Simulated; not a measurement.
# La2In2Se4O2, r2SCANh: a self-consistent calculation at fixed positions

Program: an electronic-structure code (development build), plane waves with its own PAW datasets. The cell is a known structure type with other elements put in, at an estimated volume. It was generated, and needn't be a real material.

## Input

Lengths are in Å, energies in eV and positions fractional. Keys for the starting density, mixing and convergence are left out.

```yaml
crystal:
  lattice:
    - [4.163325, 0.0, 0.0]
    - [0.0, 4.14563, 0.0]
    - [0.0, 0.0, 12.93672]
  atoms:
    - { symbol: La, position: [0.25, 0.25, 0.0981] }
    - { symbol: La, position: [0.75, 0.75, 0.9019] }
    - { symbol: In, position: [0.25, 0.25, 0.6077] }
    - { symbol: In, position: [0.75, 0.75, 0.3923] }
    - { symbol: Se, position: [0.25, 0.25, 0.4118] }
    - { symbol: Se, position: [0.75, 0.75, 0.5882] }
    - { symbol: Se, position: [0.25, 0.25, 0.7903] }
    - { symbol: Se, position: [0.75, 0.75, 0.2097] }
    - { symbol: O, position: [0.75, 0.25, 0.0] }
    - { symbol: O, position: [0.25, 0.75, 0.0] }
kpoints:
  mp_grid: { grid: [3, 3, 1], shift: [0, 0, 0] }
magnetization:
  spin_polarized: false
scf:
  occupations: { method: fermi_dirac, width: 0.0101 }
hamiltonian:
  pseudopotentials: { kind: paw }
  xc: r2scanh
basis:
  ecutwfc: 500
```

## Result

The hybrid ran on the mesh above. Its free energy and density were then corrected to a 4×4×2 mesh, by adding the change that an r2SCAN run showed between the two meshes.

- Free energy: -46815.9382 eV per cell, -4681.5938 eV per atom (its zero depends on the PAW datasets)
- Valence electrons: 124
- k-points at the start of the run: 4
- Spin: not polarised

Electrons near each atom are the smooth valence density's integral over a sphere (radii in Å: La 1.40, In 1.40, Se 1.40, O 0.95). The spheres may overlap, only waves up to 11 Å⁻¹ are summed, and the values aren't ionic charges.

| Atom | Electrons |
|---|---|
| La 1 | 8.13 |
| La 2 | 8.13 |
| In 3 | 11.49 |
| In 4 | 11.49 |
| Se 5 | 15.13 |
| Se 6 | 15.13 |
| Se 7 | 15.21 |
| Se 8 | 15.21 |
| O 9 | 5.71 |
| O 10 | 5.71 |

Long-wave Fourier components of the smooth valence density, as its integral over the cell times exp(-iG·r), in electrons:

| h k l | d, Å | Re | Im |
|---|---|---|---|
| 0 0 1 | 12.937 | -9.52 | 0.00 |
| 0 0 2 | 6.468 | 9.40 | 0.00 |
| 0 0 3 | 4.312 | 0.04 | 0.00 |
| 1 0 1 | 3.963 | 16.1 | 0.00 |
| 1 0 -1 | 3.963 | -16.1 | 0.00 |
| 0 1 1 | 3.948 | 16.1 | 0.00 |
| 0 1 -1 | 3.948 | -16.1 | 0.00 |
| 1 0 2 | 3.501 | 7.02 | 0.00 |
| 1 0 -2 | 3.501 | -7.02 | 0.00 |
| 0 1 2 | 3.490 | 7.03 | 0.00 |
| 0 1 -2 | 3.490 | -7.03 | 0.00 |
| 0 0 4 | 3.234 | -13.3 | 0.00 |
| 1 0 3 | 2.995 | -32.0 | 0.00 |
| 1 0 -3 | 2.995 | 32.0 | 0.00 |

This state isn't known to be the ground state.
